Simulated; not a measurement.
# S4Ho3Pr, a composed functional: a self-consistent calculation at fixed positions

Program: an electronic-structure code (development build), plane waves with its own PAW datasets. The cell is a crystal's, with a point defect. It was generated, and needn't be a real material.

## Input

Lengths are in Å, energies in eV and positions fractional. Keys for the starting density, mixing and convergence are left out.

```yaml
crystal:
  lattice:
    - [-2.679547, 5.469328, 2.707185]
    - [2.829737, -2.799165, 5.693563]
    - [2.718062, 2.740635, 0.026573]
  atoms:
    - { symbol: S, position: [0.238728, 0.392764, 0.896363] }
    - { symbol: S, position: [0.231958, 0.85183, 0.436326] }
    - { symbol: S, position: [0.763456, 0.131997, 0.643675] }
    - { symbol: S, position: [0.755242, 0.614869, 0.147027] }
    - { symbol: Ho, position: [0.994171, 0.9725, 0.058553] }
    - { symbol: Ho, position: [0.000684, 0.459748, 0.441806] }
    - { symbol: Pr, position: [0.478003, 0.711839, 0.745784] }
    - { symbol: Ho, position: [0.498675, 0.269206, 0.233087] }
kpoints:
  mp_grid: { grid: [3, 3, 5], shift: [0.0, 0.5, 0.0] }
magnetization:
  spin_polarized: false
scf:
  occupations: { method: fermi_dirac }
  lower_state_search: "off"
hamiltonian:
  pseudopotentials: { kind: paw }
  xc:
    exchange: { pbe: { weight: 1.0, kappa: 1.193, mu: 0.1463 } }
    correlation: lyp
basis:
  ecutwfc: 420
```

## Result

- Free energy: -44076.5154 eV per cell, -5509.5644 eV per atom (its zero depends on the PAW datasets)
- Energy extrapolated to zero smearing: -44075.4020 eV per cell
- Valence electrons: 100
- k-points at the start of the run: 23
- Spin: not polarised

Electrons near each atom are the smooth valence density's integral over a sphere (radii in Å: S 1.32, Ho 1.40, Pr 1.40). The spheres may overlap, only waves up to 11 Å⁻¹ are summed, and the values aren't ionic charges.

| Atom | Electrons |
|---|---|
| S 1 | 5.76 |
| S 2 | 5.53 |
| S 3 | 5.52 |
| S 4 | 5.59 |
| Ho 5 | 19.08 |
| Ho 6 | 19.31 |
| Pr 7 | 10.66 |
| Ho 8 | 19.06 |

Long-wave Fourier components of the smooth valence density, as its integral over the cell times exp(-iG·r), in electrons:

| h k l | d, Å | Re | Im |
|---|---|---|---|
| 0 1 0 | 6.844 | -5.91 | -9.27 |
| 1 0 0 | 6.259 | 9.79 | -0.96 |
| 1 -1 0 | 5.072 | 2.65 | -5.50 |
| 1 1 0 | 4.269 | 6.35 | 8.52 |
| 1 0 1 | 3.704 | 0.10 | -1.85 |
| 0 0 1 | 3.673 | 0.88 | -18.4 |
| 0 2 0 | 3.422 | 6.54 | 12.5 |
| 0 1 1 | 3.319 | 4.57 | 4.31 |
| 1 -1 1 | 3.316 | 6.54 | -8.52 |
| 1 -2 0 | 3.246 | 33.9 | -9.84 |
| 1 1 1 | 3.201 | 33.7 | 10.3 |
| 0 1 -1 | 3.160 | 34.5 | 1.39 |
| 2 0 0 | 3.130 | 36.3 | 2.41 |
| 2 -1 0 | 3.051 | -0.98 | 10.5 |

This state isn't known to be the ground state.
